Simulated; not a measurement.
# ZnTb, PBE: a self-consistent calculation at fixed positions

Program: an electronic-structure code (development build), plane waves with its own PAW datasets. The cell is strained, with displaced atoms. It was generated, and needn't be a real material.

## Input

Lengths are in Å, energies in eV and positions fractional. Keys for the starting density, mixing and convergence are left out.

```yaml
crystal:
  lattice:
    - [3.542124, 0.000716, 0.000591]
    - [0.000716, 3.552787, -0.006114]
    - [0.000591, -0.006114, 3.541217]
  atoms:
    - { symbol: Zn, position: [0.51042, 0.54692, 0.490753] }
    - { symbol: Tb, position: [0.989564, 0.016843, 0.996987], spin: 6.0 }
kpoints:
  mp_grid: { grid: [5, 5, 5], shift: [0.5, 0.5, 0.5] }
magnetization:
  spin_polarized: true
scf:
  occupations: { method: fermi_dirac }
hamiltonian:
  pseudopotentials: { kind: paw }
  xc: pbe
basis:
  ecutwfc: 420
```

## Result

- Free energy: -13263.4588 eV per cell, -6631.7294 eV per atom (its zero depends on the PAW datasets)
- Energy extrapolated to zero smearing: -13263.3497 eV per cell
- Valence electrons: 31
- k-points at the start of the run: 63
- Spin: collinear
- Total spin moment of the cell: about 6.2 μB

Electrons near each atom are the smooth valence density's integral over a sphere (radii in Å: Zn 1.40, Tb 1.40). The spheres may overlap, only waves up to 11 Å⁻¹ are summed, and the values aren't ionic charges. The spin moments are the program's own, from other spheres that don't overlap.

| Atom | Electrons | Spin moment, μB |
|---|---|---|
| Zn 1 | 11.32 | 0.02 |
| Tb 2 | 16.83 | 5.91 |

Long-wave Fourier components of the smooth valence density, as its integral over the cell times exp(-iG·r), in electrons:

| h k l | d, Å | Re | Im |
|---|---|---|---|
| 0 1 0 | 3.553 | 4.05 | 1.33 |
| 1 0 0 | 3.542 | 3.70 | 1.46 |
| 0 0 1 | 3.541 | 3.72 | -0.29 |
| 0 1 -1 | 2.512 | 16.9 | -3.84 |
| 1 1 0 | 2.509 | 16.9 | -3.06 |
| 1 -1 0 | 2.508 | 17.0 | 3.39 |
| 1 0 1 | 2.505 | 17.3 | 0.77 |
| 1 0 -1 | 2.504 | 17.3 | -0.47 |
| 0 1 1 | 2.504 | 17.1 | -2.62 |
| 1 1 -1 | 2.049 | 2.08 | 2.14 |
| 1 -1 1 | 2.049 | 1.66 | -0.31 |
| 1 1 1 | 2.045 | 1.82 | 1.74 |
| 1 -1 -1 | 2.044 | 1.53 | 0.11 |
| 0 2 0 | 1.776 | 11.0 | -4.53 |

This state isn't known to be the ground state. An open f shell has many self-consistent states, and a run often ends in a higher one.
